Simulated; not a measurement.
# O6Tl6F2C2, PBE: a self-consistent calculation at fixed positions

Program: an electronic-structure code (development build), plane waves with its own PAW datasets. The cell is disordered. It was generated, and needn't be a real material.

## Input

Lengths are in Å, energies in eV and positions fractional. Keys for the starting density, mixing and convergence are left out.

```yaml
crystal:
  lattice:
    - [7.157268, -0.889365, -0.00965]
    - [0.234985, 6.90629, 0.752548]
    - [1.364842, 2.177553, 6.964171]
  atoms:
    - { symbol: O, position: [0.608145, 0.438279, 0.585603] }
    - { symbol: O, position: [0.653249, 0.30932, 0.915331] }
    - { symbol: O, position: [0.239814, 0.417089, 0.533312] }
    - { symbol: O, position: [0.120618, 0.70238, 0.522986] }
    - { symbol: O, position: [0.894287, 0.421199, 0.657433] }
    - { symbol: O, position: [0.865975, 0.706631, 0.385985] }
    - { symbol: Tl, position: [0.665615, 0.862778, 0.046507] }
    - { symbol: Tl, position: [0.479651, 0.802891, 0.5986] }
    - { symbol: Tl, position: [0.197669, 0.04388, 0.141938] }
    - { symbol: Tl, position: [0.512944, 0.326805, 0.281662] }
    - { symbol: F, position: [0.302257, 0.651763, 0.224614] }
    - { symbol: F, position: [0.115189, 0.378046, 0.827319] }
    - { symbol: C, position: [0.810095, 0.078346, 0.270827] }
    - { symbol: C, position: [0.439649, 0.105132, 0.772042] }
    - { symbol: Tl, position: [0.987054, 0.519632, 0.111121] }
    - { symbol: Tl, position: [0.985454, 0.051843, 0.603962] }
kpoints:
  mp_grid: { grid: [3, 3, 3], shift: [0.5, 0.0, 0.5] }
magnetization:
  spin_polarized: false
scf:
  occupations: { method: fermi_dirac }
  lower_state_search: "off"
hamiltonian:
  pseudopotentials: { kind: paw }
  xc: pbe
basis:
  ecutwfc: 420
```

## Result

- Free energy: -74151.8892 eV per cell, -4634.4931 eV per atom (its zero depends on the PAW datasets)
- Energy extrapolated to zero smearing: -74151.6526 eV per cell
- Valence electrons: 136
- k-points at the start of the run: 14
- Spin: not polarised

Electrons near each atom are the smooth valence density's integral over a sphere (radii in Å: O 0.95, Tl 1.40, F 0.96, C 1.06). The spheres may overlap, only waves up to 11 Å⁻¹ are summed, and the values aren't ionic charges.

| Atom | Electrons |
|---|---|
| O 1 | 5.18 |
| O 2 | 5.20 |
| O 3 | 5.16 |
| O 4 | 5.19 |
| O 5 | 5.09 |
| O 6 | 5.20 |
| Tl 7 | 11.11 |
| Tl 8 | 11.07 |
| Tl 9 | 11.09 |
| Tl 10 | 11.10 |
| F 11 | 6.58 |
| F 12 | 6.53 |
| C 13 | 3.03 |
| C 14 | 2.92 |
| Tl 15 | 11.09 |
| Tl 16 | 11.09 |

Long-wave Fourier components of the smooth valence density, as its integral over the cell times exp(-iG·r), in electrons:

| h k l | d, Å | Re | Im |
|---|---|---|---|
| 1 0 0 | 7.042 | 3.99 | -1.90 |
| 0 0 1 | 6.671 | -8.24 | -8.61 |
| 0 1 0 | 6.289 | -7.57 | -1.24 |
| 0 1 1 | 5.996 | 12.1 | -4.96 |
| 1 0 1 | 5.406 | -3.88 | 7.60 |
| 1 -1 0 | 5.121 | -3.65 | 2.66 |
| 1 1 1 | 4.619 | -4.96 | -4.80 |
| 1 -1 -1 | 4.514 | 5.86 | 3.31 |
| 1 0 -1 | 4.426 | 3.63 | 1.46 |
| 1 1 0 | 4.353 | -3.83 | 0.03 |
| 0 1 -1 | 3.844 | -2.74 | -5.76 |
| 1 -1 1 | 3.724 | -19.0 | -4.49 |
| 0 1 2 | 3.645 | 14.2 | 6.99 |
| 2 0 0 | 3.521 | 12.6 | -12.2 |

This state isn't known to be the ground state.
